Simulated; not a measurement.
# InAg2Tb, PBE: a self-consistent calculation at fixed positions

Program: an electronic-structure code (development build), plane waves with its own PAW datasets. The cell is a known structure type with other elements put in, then strained and with its atoms displaced. It was generated, and needn't be a real material.

## Input

Lengths are in Å, energies in eV and positions fractional. Keys for the starting density, mixing and convergence are left out.

```yaml
crystal:
  lattice:
    - [0.021173, 3.506369, 3.497017]
    - [3.602192, -0.020992, 3.539182]
    - [3.616093, 3.562434, -0.034893]
  atoms:
    - { symbol: In, position: [0.502739, 0.488554, 0.48957] }
    - { symbol: Ag, position: [0.254884, 0.246622, 0.262841] }
    - { symbol: Ag, position: [0.781533, 0.806197, 0.729608] }
    - { symbol: Tb, position: [0.007828, 0.000325, 0.022346] }
kpoints:
  mp_grid: { grid: [5, 4, 4], shift: [0.5, 0.5, 0.5] }
magnetization:
  spin_polarized: false
scf:
  occupations: { method: fermi_dirac }
  lower_state_search: "off"
hamiltonian:
  pseudopotentials: { kind: paw }
  xc: pbe
basis:
  ecutwfc: 420
```

## Result

- Free energy: -30718.8862 eV per cell, -7679.7215 eV per atom (its zero depends on the PAW datasets)
- Energy extrapolated to zero smearing: -30718.4411 eV per cell
- Valence electrons: 70
- k-points at the start of the run: 40
- Spin: not polarised

Electrons near each atom are the smooth valence density's integral over a sphere (radii in Å: In 1.40, Ag 1.40, Tb 1.40). The spheres may overlap, only waves up to 11 Å⁻¹ are summed, and the values aren't ionic charges.

| Atom | Electrons |
|---|---|
| In 1 | 11.44 |
| Ag 2 | 18.08 |
| Ag 3 | 18.10 |
| Tb 4 | 16.87 |

Long-wave Fourier components of the smooth valence density, as its integral over the cell times exp(-iG·r), in electrons:

| h k l | d, Å | Re | Im |
|---|---|---|---|
| 0 0 1 | 4.151 | 1.40 | -2.70 |
| 0 1 0 | 4.129 | 10.3 | -1.64 |
| 1 1 1 | 4.096 | -0.37 | -2.55 |
| 1 0 0 | 4.064 | 7.13 | -0.82 |
| 0 1 1 | 3.598 | -6.31 | 3.33 |
| 1 0 1 | 3.544 | -6.59 | 0.50 |
| 1 1 0 | 3.535 | -4.40 | 7.30 |
| 1 1 2 | 2.538 | 37.1 | -7.16 |
| 0 1 -1 | 2.530 | 36.9 | -2.52 |
| 1 2 1 | 2.525 | 34.7 | -9.12 |
| 1 0 -1 | 2.519 | 37.5 | -2.55 |
| 1 -1 0 | 2.513 | 37.9 | 0.08 |
| 2 1 1 | 2.476 | 35.1 | -9.24 |
| 0 1 2 | 2.172 | 3.47 | -3.52 |

This state isn't known to be the ground state.
